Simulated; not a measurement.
# Li4Se8Ga4, r2SCAN: a self-consistent calculation at fixed positions

Program: an electronic-structure code (development build), plane waves with its own PAW datasets. The cell matches entry 1531591 of the Crystallography Open Database, at 0.996 times its volume per atom.

## Input

Lengths are in Å, energies in eV and positions fractional. Keys for the starting density, mixing and convergence are left out.

```yaml
crystal:
  lattice:
    - [6.822372, 0.0, 0.0]
    - [0.0, 8.225392, 0.0]
    - [0.0, 0.0, 6.52579]
  atoms:
    - { symbol: Li, position: [0.41, 0.878, 0.118] }
    - { symbol: Li, position: [0.59, 0.122, 0.618] }
    - { symbol: Li, position: [0.09, 0.378, 0.618] }
    - { symbol: Li, position: [0.91, 0.622, 0.118] }
    - { symbol: Se, position: [0.9064, 0.6348, 0.5064] }
    - { symbol: Se, position: [0.0936, 0.3652, 0.0064] }
    - { symbol: Se, position: [0.5936, 0.1348, 0.0064] }
    - { symbol: Se, position: [0.4064, 0.8652, 0.5064] }
    - { symbol: Se, position: [0.0661, 0.8814, 0.9907] }
    - { symbol: Se, position: [0.9339, 0.1186, 0.4907] }
    - { symbol: Se, position: [0.4339, 0.3814, 0.4907] }
    - { symbol: Se, position: [0.5661, 0.6186, 0.9907] }
    - { symbol: Ga, position: [0.073, 0.8741, 0.6229] }
    - { symbol: Ga, position: [0.927, 0.1259, 0.1229] }
    - { symbol: Ga, position: [0.427, 0.3741, 0.1229] }
    - { symbol: Ga, position: [0.573, 0.6259, 0.6229] }
kpoints:
  mp_grid: { grid: [3, 3, 3], shift: [0.5, 0.0, 0.0] }
magnetization:
  spin_polarized: false
scf:
  occupations: { method: fermi_dirac, width: 0.0854 }
  lower_state_search: "off"
hamiltonian:
  pseudopotentials: { kind: paw }
  xc: r2scan
basis:
  ecutwfc: 500
```

## Result

- Free energy: -59823.4873 eV per cell, -3738.9680 eV per atom (its zero depends on the PAW datasets)
- Energy extrapolated to zero smearing: -59823.4873 eV per cell
- Valence electrons: 192
- k-points at the start of the run: 8
- Spin: not polarised

Electrons near each atom are the smooth valence density's integral over a sphere (radii in Å: Li 1.40, Se 1.40, Ga 1.40). The spheres may overlap, only waves up to 11 Å⁻¹ are summed, and the values aren't ionic charges.

| Atom | Electrons |
|---|---|
| Li 1 | 2.79 |
| Li 2 | 2.79 |
| Li 3 | 2.79 |
| Li 4 | 2.79 |
| Se 5 | 15.15 |
| Se 6 | 15.15 |
| Se 7 | 15.15 |
| Se 8 | 15.15 |
| Se 9 | 15.16 |
| Se 10 | 15.16 |
| Se 11 | 15.16 |
| Se 12 | 15.16 |
| Ga 13 | 12.15 |
| Ga 14 | 12.15 |
| Ga 15 | 12.15 |
| Ga 16 | 12.15 |

Long-wave Fourier components of the smooth valence density, as its integral over the cell times exp(-iG·r), in electrons:

| h k l | d, Å | Re | Im |
|---|---|---|---|
| 1 1 0 | 5.251 | 29.1 | 0.00 |
| 1 -1 0 | 5.251 | 29.1 | 0.00 |
| 0 1 1 | 5.112 | -21.4 | -21.7 |
| 0 1 -1 | 5.112 | 21.4 | -21.7 |
| 0 2 0 | 4.113 | -2.35 | 0.00 |
| 1 1 1 | 4.091 | 8.45 | 10.3 |
| 1 1 -1 | 4.091 | -8.45 | 10.3 |
| 1 -1 1 | 4.091 | 8.45 | 10.3 |
| 1 -1 -1 | 4.091 | -8.45 | 10.3 |
| 1 2 0 | 3.522 | 67.3 | 0.00 |
| 1 -2 0 | 3.522 | -67.3 | 0.00 |
| 2 0 0 | 3.411 | 76.6 | 0.00 |
| 0 0 2 | 3.263 | 93.4 | -43.6 |
| 2 1 0 | 3.151 | 7.15 | 0.00 |

This state isn't known to be the ground state.
